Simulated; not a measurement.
# Ru3SnO, r2SCAN: a self-consistent calculation at fixed positions

Program: an electronic-structure code (development build), plane waves with its own PAW datasets. The cell is a known structure type with other elements put in, at an estimated volume. It was generated, and needn't be a real material.

## Input

Lengths are in Å, energies in eV and positions fractional. Keys for the starting density, mixing and convergence are left out.

```yaml
crystal:
  lattice:
    - [4.128246, 0.0, 0.0]
    - [0.0, 4.128246, 0.0]
    - [0.0, 0.0, 4.128246]
  atoms:
    - { symbol: Ru, position: [0.5, 0.0, 0.0] }
    - { symbol: Ru, position: [0.0, 0.5, 0.0] }
    - { symbol: Ru, position: [0.0, 0.0, 0.5] }
    - { symbol: Sn, position: [0.5, 0.5, 0.5] }
    - { symbol: O, position: [0.0, 0.0, 0.0] }
kpoints:
  mp_grid: { grid: [4, 4, 4], shift: [0.0, 0.0, 0.0] }
magnetization:
  spin_polarized: false
scf:
  occupations: { method: fermi_dirac }
  lower_state_search: "off"
hamiltonian:
  pseudopotentials: { kind: paw }
  xc: r2scan
basis:
  ecutwfc: 500
```

## Result

- Free energy: -24276.0195 eV per cell, -4855.2039 eV per atom (its zero depends on the PAW datasets)
- Energy extrapolated to zero smearing: -24275.9390 eV per cell
- Valence electrons: 68
- k-points at the start of the run: 10
- Spin: not polarised

Electrons near each atom are the smooth valence density's integral over a sphere (radii in Å: Ru 1.40, Sn 1.40, O 0.95). The spheres may overlap, only waves up to 11 Å⁻¹ are summed, and the values aren't ionic charges.

| Atom | Electrons |
|---|---|
| Ru 1 | 15.28 |
| Ru 2 | 15.28 |
| Ru 3 | 15.28 |
| Sn 4 | 12.29 |
| O 5 | 5.88 |

Long-wave Fourier components of the smooth valence density, as its integral over the cell times exp(-iG·r), in electrons:

| h k l | d, Å | Re | Im |
|---|---|---|---|
| 0 0 1 | 4.128 | 6.79 | 0.00 |
| 0 1 0 | 4.128 | 6.79 | 0.00 |
| 1 0 0 | 4.128 | 6.79 | 0.00 |
| 0 1 1 | 2.919 | 2.59 | 0.00 |
| 0 1 -1 | 2.919 | 2.59 | 0.00 |
| 1 0 1 | 2.919 | 2.59 | 0.00 |
| 1 0 -1 | 2.919 | 2.59 | 0.00 |
| 1 1 0 | 2.919 | 2.59 | 0.00 |
| 1 -1 0 | 2.919 | 2.59 | 0.00 |
| 1 1 1 | 2.383 | -25.3 | 0.00 |
| 1 1 -1 | 2.383 | -25.3 | 0.00 |
| 1 -1 1 | 2.383 | -25.3 | 0.00 |
| 1 -1 -1 | 2.383 | -25.3 | 0.00 |
| 0 0 2 | 2.064 | 26.9 | 0.00 |

This state isn't known to be the ground state.
